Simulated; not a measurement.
# Br6Ir2, LDA with spin-orbit coupling: a self-consistent calculation at fixed positions

Program: an electronic-structure code (development build), plane waves with its own PAW datasets. The cell is strained, with displaced atoms. It was generated, and needn't be a real material.

## Input

Lengths are in Å, energies in eV and positions fractional. Keys for the starting density, mixing and convergence are left out.

```yaml
crystal:
  lattice:
    - [6.415057, -0.002234, -0.037176]
    - [3.209475, -5.597072, -0.041119]
    - [2.10525, -0.025366, -6.15246]
  atoms:
    - { symbol: Br, position: [0.437028, 0.691558, 0.166832] }
    - { symbol: Br, position: [0.884201, 0.683366, 0.762825] }
    - { symbol: Br, position: [0.596224, 0.318522, 0.757183] }
    - { symbol: Br, position: [0.149013, 0.283991, 0.234271] }
    - { symbol: Ir, position: [0.130067, 0.678225, 0.996334] }
    - { symbol: Ir, position: [0.817437, 0.376083, 0.956358] }
    - { symbol: Br, position: [0.26033, 0.944903, 0.729258] }
    - { symbol: Br, position: [0.778384, 0.071228, 0.199948] }
kpoints:
  mp_grid: { grid: [4, 3, 3], shift: [0.0, 0.0, 0.5] }
magnetization:
  noncollinear: true
  spin_orbit: true
scf:
  occupations: { method: fermi_dirac }
hamiltonian:
  pseudopotentials: { kind: paw_fr }
  xc: lda
basis:
  ecutwfc: 420
```

## Result

- Free energy: -39552.7006 eV per cell, -4944.0876 eV per atom (its zero depends on the PAW datasets)
- Energy extrapolated to zero smearing: -39552.6805 eV per cell
- Valence electrons: 76
- k-points at the start of the run: 19
- Spin: spinor wavefunctions, with every site's spin moment under 0.01 μB

Electrons near each atom are the smooth valence density's integral over a sphere (radii in Å: Br 1.40, Ir 1.40). The spheres may overlap, only waves up to 11 Å⁻¹ are summed, and the values aren't ionic charges.

| Atom | Electrons |
|---|---|
| Br 1 | 6.12 |
| Br 2 | 6.25 |
| Br 3 | 6.07 |
| Br 4 | 5.95 |
| Ir 5 | 15.73 |
| Ir 6 | 16.07 |
| Br 7 | 6.02 |
| Br 8 | 6.16 |

Long-wave Fourier components of the smooth valence density, as the integral over the cell of the density times exp(-iG·r), in electrons:

| h k l | d, Å | Re | Im |
|---|---|---|---|
| 0 0 1 | 6.140 | 33.9 | 5.26 |
| 0 1 0 | 5.596 | -14.0 | 2.05 |
| 1 0 0 | 5.332 | 13.9 | 2.63 |
| 1 1 0 | 5.323 | 12.9 | -1.98 |
| 1 1 1 | 4.774 | 13.1 | 1.96 |
| 1 0 1 | 4.755 | 7.62 | 4.32 |
| 0 1 1 | 4.152 | -16.3 | 0.31 |
| 0 1 -1 | 4.119 | -12.3 | 7.19 |
| 1 0 -1 | 3.554 | 15.2 | 1.55 |
| 1 1 -1 | 3.541 | 7.20 | -0.61 |
| 1 -1 0 | 3.179 | -19.4 | -7.25 |
| 1 2 0 | 3.174 | -14.3 | 2.21 |
| 2 1 1 | 3.160 | 23.3 | 5.88 |
| 1 1 2 | 3.078 | 9.01 | 0.98 |

This state isn't known to be the ground state.
